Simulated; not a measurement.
# CuCrS2, a composed functional: a self-consistent calculation at fixed positions

Program: an electronic-structure code (development build), plane waves with its own PAW datasets. The cell matches entry 9012113 of the Crystallography Open Database, at 1.035 times its volume per atom.

## Input

Lengths are in Å, energies in eV and positions fractional. Keys for the starting density, mixing and convergence are left out.

```yaml
crystal:
  lattice:
    - [1.76079755, 1.01660111, 6.30464864]
    - [-1.76079755, 1.01660111, 6.30464864]
    - [0.0, -2.03319211, 6.30464864]
  atoms:
    - { symbol: Cu, position: [0.1481, 0.1481, 0.1481] }
    - { symbol: Cr, position: [0.0, 0.0, 0.0] }
    - { symbol: S, position: [0.2657, 0.2657, 0.2657] }
    - { symbol: S, position: [0.7425, 0.7425, 0.7425] }
kpoints:
  mp_grid: { grid: [6, 6, 6], shift: [0.0, 0.0, 0.0] }
magnetization:
  spin_polarized: false
scf:
  occupations: { method: fermi_dirac }
  lower_state_search: "off"
hamiltonian:
  pseudopotentials: { kind: paw }
  xc: { exchange: pbe, correlation: pbe }
basis:
  ecutwfc: 420
```

## Result

- Free energy: -11808.0937 eV per cell, -2952.0234 eV per atom (its zero depends on the PAW datasets)
- Energy extrapolated to zero smearing: -11807.9952 eV per cell
- Valence electrons: 45
- k-points at the start of the run: 32
- Spin: not polarised

Electrons near each atom are the smooth valence density's integral over a sphere (radii in Å: Cu 1.40, Cr 1.40, S 1.32). The spheres may overlap, only waves up to 11 Å⁻¹ are summed, and the values aren't ionic charges.

| Atom | Electrons |
|---|---|
| Cu 1 | 18.53 |
| Cr 2 | 13.36 |
| S 3 | 5.44 |
| S 4 | 5.44 |

Long-wave Fourier components of the smooth valence density, as its integral over the cell times exp(-iG·r), in electrons:

| h k l | d, Å | Re | Im |
|---|---|---|---|
| 1 1 1 | 6.305 | -1.93 | -6.20 |
| 2 2 2 | 3.152 | 15.9 | 10.4 |
| 0 0 1 | 3.011 | 17.7 | -11.7 |
| 0 1 0 | 3.011 | 17.7 | -11.7 |
| 1 0 0 | 3.011 | 17.7 | -11.7 |
| 0 1 1 | 2.903 | 0.19 | -13.5 |
| 1 0 1 | 2.903 | 0.19 | -13.5 |
| 1 1 0 | 2.903 | 0.19 | -13.5 |
| 1 1 2 | 2.563 | 0.63 | 7.00 |
| 1 2 1 | 2.563 | 0.63 | 7.00 |
| 2 1 1 | 2.563 | 0.63 | 7.00 |
| 1 2 2 | 2.374 | 5.94 | 13.0 |
| 2 1 2 | 2.374 | 5.94 | 13.0 |
| 2 2 1 | 2.374 | 5.94 | 13.0 |

This state isn't known to be the ground state.
